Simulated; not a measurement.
# Ag2Ge2Ca, a composed functional: a self-consistent calculation at fixed positions

Program: an electronic-structure code (development build), plane waves with its own PAW datasets. The cell is a crystal's, with a point defect. It was generated, and needn't be a real material.

## Input

Lengths are in Å, energies in eV and positions fractional. Keys for the starting density, mixing and convergence are left out.

```yaml
crystal:
  lattice:
    - [0.000208, 4.306701, -0.009997]
    - [4.324788, 0.000208, -0.002523]
    - [2.165683, 2.166072, -5.481735]
  atoms:
    - { symbol: Ag, position: [0.754429, 0.257584, 0.491682] }
    - { symbol: Ag, position: [0.250141, 0.757442, 0.504427] }
    - { symbol: Ge, position: [0.372915, 0.392998, 0.227351] }
    - { symbol: Ca, position: [0.606482, 0.606752, 0.787825] }
    - { symbol: Ge, position: [0.987457, 0.994537, 0.000471] }
kpoints:
  mp_grid: { grid: [5, 5, 4], shift: [0.5, 0.0, 0.5] }
magnetization:
  spin_polarized: false
scf:
  occupations: { method: fermi_dirac }
  lower_state_search: "off"
hamiltonian:
  pseudopotentials: { kind: paw }
  xc: { exchange: r2scan, correlation: pbesol }
basis:
  ecutwfc: 500
```

## Result

- Free energy: -25663.7233 eV per cell, -5132.7447 eV per atom (its zero depends on the PAW datasets)
- Energy extrapolated to zero smearing: -25663.6855 eV per cell
- Valence electrons: 76
- k-points at the start of the run: 50
- Spin: not polarised

Electrons near each atom are the smooth valence density's integral over a sphere (radii in Å: Ag 1.40, Ge 1.40, Ca 1.40). The spheres may overlap, only waves up to 11 Å⁻¹ are summed, and the values aren't ionic charges.

| Atom | Electrons |
|---|---|
| Ag 1 | 18.20 |
| Ag 2 | 18.19 |
| Ge 3 | 13.04 |
| Ca 4 | 8.84 |
| Ge 5 | 12.56 |

Long-wave Fourier components of the smooth valence density, as its integral over the cell times exp(-iG·r), in electrons:

| h k l | d, Å | Re | Im |
|---|---|---|---|
| 0 0 1 | 5.475 | -17.2 | -4.76 |
| 0 1 1 | 4.024 | -3.68 | 3.80 |
| 0 1 0 | 4.021 | -3.09 | -2.27 |
| 1 0 1 | 4.014 | -2.61 | 3.17 |
| 1 0 0 | 4.002 | -1.74 | -2.85 |
| 1 1 1 | 3.052 | -0.44 | 2.70 |
| 1 -1 0 | 3.051 | -0.48 | 0.84 |
| 0 1 2 | 2.791 | 18.5 | 3.04 |
| 1 0 2 | 2.791 | 14.0 | 4.10 |
| 0 1 -1 | 2.788 | 17.0 | -2.96 |
| 1 0 -1 | 2.778 | 15.6 | -1.83 |
| 0 0 2 | 2.738 | 19.4 | 0.16 |
| 1 1 2 | 2.670 | 34.7 | -3.83 |
| 1 -1 1 | 2.668 | 35.5 | -2.34 |

This state isn't known to be the ground state.
